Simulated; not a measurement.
# Br6PtK2, r2SCAN: a self-consistent calculation at fixed positions

Program: an electronic-structure code (development build), plane waves with its own PAW datasets. The cell is a known structure type with other elements put in, at an estimated volume. It was generated, and needn't be a real material.

## Input

Lengths are in Å, energies in eV and positions fractional. Keys for the starting density, mixing and convergence are left out.

```yaml
crystal:
  lattice:
    - [6.990642, 0.0, 0.0]
    - [-3.495321, 6.054078, 0.0]
    - [0.0, 0.0, 5.63135]
  atoms:
    - { symbol: Br, position: [0.15, 0.85, 0.25] }
    - { symbol: Br, position: [0.15, 0.3, 0.25] }
    - { symbol: Br, position: [0.7, 0.85, 0.25] }
    - { symbol: Br, position: [0.85, 0.15, 0.75] }
    - { symbol: Br, position: [0.3, 0.15, 0.75] }
    - { symbol: Br, position: [0.85, 0.7, 0.75] }
    - { symbol: Pt, position: [0.0, 0.0, 0.0] }
    - { symbol: K, position: [0.3333, 0.6667, 0.74] }
    - { symbol: K, position: [0.6667, 0.3333, 0.26] }
kpoints:
  mp_grid: { grid: [3, 3, 3], shift: [0.0, 0.0, 0.0] }
magnetization:
  spin_polarized: false
scf:
  occupations: { method: fermi_dirac }
  lower_state_search: "off"
hamiltonian:
  pseudopotentials: { kind: paw }
  xc: r2scan
basis:
  ecutwfc: 500
```

## Result

- Free energy: -32386.1068 eV per cell, -3598.4563 eV per atom (its zero depends on the PAW datasets)
- Energy extrapolated to zero smearing: -32386.1068 eV per cell
- Valence electrons: 78
- k-points at the start of the run: 10
- Spin: not polarised

Electrons near each atom are the smooth valence density's integral over a sphere (radii in Å: Br 1.40, Pt 1.40, K 1.40). The spheres may overlap, only waves up to 11 Å⁻¹ are summed, and the values aren't ionic charges.

| Atom | Electrons |
|---|---|
| Br 1 | 6.32 |
| Br 2 | 6.32 |
| Br 3 | 6.32 |
| Br 4 | 6.32 |
| Br 5 | 6.32 |
| Br 6 | 6.32 |
| Pt 7 | 17.79 |
| K 8 | 7.80 |
| K 9 | 7.80 |

Long-wave Fourier components of the smooth valence density, as the integral over the cell of the density times exp(-iG·r), in electrons:

| h k l | d, Å | Re | Im |
|---|---|---|---|
| 1 0 0 | 6.054 | 18.0 | 0.00 |
| 0 1 0 | 6.054 | 18.0 | 0.00 |
| 1 -1 0 | 6.054 | 17.9 | 0.00 |
| 0 0 1 | 5.631 | 14.5 | 0.00 |
| 1 0 1 | 4.123 | 18.6 | 0.00 |
| 1 0 -1 | 4.123 | 8.63 | 0.00 |
| 0 1 1 | 4.123 | 8.63 | 0.00 |
| 0 1 -1 | 4.123 | 18.6 | 0.00 |
| 1 -1 1 | 4.123 | 8.63 | 0.00 |
| 1 -1 -1 | 4.123 | 18.6 | 0.00 |
| 1 1 0 | 3.495 | 16.6 | 0.00 |
| 2 -1 0 | 3.495 | 16.6 | 0.00 |
| 1 -2 0 | 3.495 | 16.6 | 0.00 |
| 2 0 0 | 3.027 | -2.56 | 0.00 |

This state isn't known to be the ground state.
